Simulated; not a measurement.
# GaCo2Hf, r2SCAN0: a self-consistent calculation at fixed positions

Program: an electronic-structure code (development build), plane waves with its own PAW datasets. The cell is a known structure type with other elements put in, at an estimated volume. It was generated, and needn't be a real material.

## Input

Lengths are in Å, energies in eV and positions fractional. Keys for the starting density, mixing and convergence are left out.

```yaml
crystal:
  lattice:
    - [0.0, 3.07484, 3.07484]
    - [3.07484, 0.0, 3.07484]
    - [3.07484, 3.07484, 0.0]
  atoms:
    - { symbol: Ga, position: [0.0, 0.0, 0.0] }
    - { symbol: Co, position: [0.25, 0.25, 0.25] }
    - { symbol: Co, position: [0.75, 0.75, 0.75] }
    - { symbol: Hf, position: [0.5, 0.5, 0.5] }
kpoints:
  mp_grid: { grid: [3, 3, 3], shift: [0, 0, 0] }
magnetization:
  spin_polarized: false
scf:
  occupations: { method: fermi_dirac }
hamiltonian:
  pseudopotentials: { kind: paw }
  xc: r2scan0
basis:
  ecutwfc: 500
```

## Result

The hybrid ran on the mesh above. Its free energy and density were then corrected to a 5×5×5 mesh, by adding the change that an r2SCAN run showed between the two meshes.

- Free energy: -29774.9973 eV per cell, -7443.7493 eV per atom (its zero depends on the PAW datasets)
- Valence electrons: 73
- k-points at the start of the run: 4
- Spin: not polarised

Electrons near each atom are the smooth valence density's integral over a sphere (radii in Å: Ga 1.40, Co 1.39, Hf 1.40). The spheres may overlap, only waves up to 11 Å⁻¹ are summed, and the values aren't ionic charges.

| Atom | Electrons |
|---|---|
| Ga 1 | 12.21 |
| Co 2 | 16.78 |
| Co 3 | 16.78 |
| Hf 4 | 24.01 |

Long-wave Fourier components of the smooth valence density, as its integral over the cell times exp(-iG·r), in electrons:

| h k l | d, Å | Re | Im |
|---|---|---|---|
| 0 0 1 | 3.550 | -9.26 | 0.00 |
| 0 1 0 | 3.550 | -9.26 | 0.00 |
| 1 0 0 | 3.550 | -9.26 | 0.00 |
| 1 1 1 | 3.550 | -9.26 | 0.00 |
| 0 1 1 | 3.075 | 1.14 | 0.00 |
| 1 0 1 | 3.075 | 1.14 | 0.00 |
| 1 1 0 | 3.075 | 1.14 | 0.00 |
| 0 1 -1 | 2.174 | 41.1 | 0.00 |
| 1 0 -1 | 2.174 | 41.1 | 0.00 |
| 1 1 2 | 2.174 | 41.1 | 0.00 |
| 1 2 1 | 2.174 | 41.1 | 0.00 |
| 1 -1 0 | 2.174 | 41.1 | 0.00 |
| 2 1 1 | 2.174 | 41.1 | 0.00 |
| 0 1 2 | 1.854 | -4.51 | 0.00 |

This state isn't known to be the ground state.
